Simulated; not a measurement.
# AgCrSe2, a composed functional: a self-consistent calculation at fixed positions

Program: an electronic-structure code (development build), plane waves with its own PAW datasets. The cell is strained, with displaced atoms. It was generated, and needn't be a real material.

## Input

Lengths are in Å, energies in eV and positions fractional. Keys for the starting density, mixing and convergence are left out.

```yaml
crystal:
  lattice:
    - [1.748341, 3.109344, -0.062937]
    - [-1.812983, 3.146664, -0.024205]
    - [-1.86583, 0.96469, 6.934317]
  atoms:
    - { symbol: Ag, position: [0.116385, 0.690845, 0.465004], spin: 0.0 }
    - { symbol: Cr, position: [0.022023, 0.994096, 0.015196], spin: 3.0 }
    - { symbol: Se, position: [0.280001, 0.509455, 0.792592], spin: 0.0 }
    - { symbol: Se, position: [0.784947, 0.497961, 0.201048], spin: 0.0 }
kpoints:
  mp_grid: { grid: [4, 4, 2], shift: [0, 0, 0] }
magnetization:
  spin_polarized: true
scf:
  occupations: { method: fermi_dirac, width: 0.0107 }
hamiltonian:
  pseudopotentials: { kind: paw }
  xc: { preset: r2scan0, exx: 0.246 }
basis:
  ecutwfc: 500
```

## Result

The hybrid ran on the mesh above. Its free energy and density were then corrected to a 6×6×3 mesh, by adding the change that an r2SCAN run showed between the two meshes.

- Free energy: -21941.4197 eV per cell, -5485.3549 eV per atom (its zero depends on the PAW datasets)
- Valence electrons: 65
- k-points at the start of the run: 20
- Spin: collinear
- Total spin moment of the cell: about 3.0 μB

Electrons near each atom are the smooth valence density's integral over a sphere (radii in Å: Ag 1.40, Cr 1.40, Se 1.40). The spheres may overlap, only waves up to 11 Å⁻¹ are summed, and the values aren't ionic charges. The spin moments are the program's own, from other spheres that don't overlap.

| Atom | Electrons | Spin moment, μB |
|---|---|---|
| Ag 1 | 18.20 | -0.01 |
| Cr 2 | 13.36 | 2.88 |
| Se 3 | 15.33 | -0.10 |
| Se 4 | 15.39 | -0.06 |

Long-wave Fourier components of the smooth valence density, as its integral over the cell times exp(-iG·r), in electrons:

| h k l | d, Å | Re | Im |
|---|---|---|---|
| 0 0 1 | 6.926 | 4.06 | -4.78 |
| 0 0 2 | 3.463 | 2.57 | 3.18 |
| 1 1 0 | 3.105 | 14.5 | 11.0 |
| 0 1 1 | 3.090 | 9.61 | -11.2 |
| 1 0 0 | 3.019 | 19.1 | -9.84 |
| 0 1 0 | 2.986 | -17.1 | 12.6 |
| 1 1 1 | 2.971 | -12.9 | -10.0 |
| 1 0 -1 | 2.967 | -18.2 | 14.4 |
| 1 1 -1 | 2.713 | 21.3 | -14.6 |
| 0 1 2 | 2.683 | 16.6 | 6.96 |
| 1 0 1 | 2.603 | 17.0 | 0.11 |
| 1 0 -2 | 2.507 | 2.08 | -7.06 |
| 0 1 -1 | 2.490 | 4.95 | -9.47 |
| 1 1 2 | 2.465 | -3.57 | 10.4 |

This state isn't known to be the ground state.
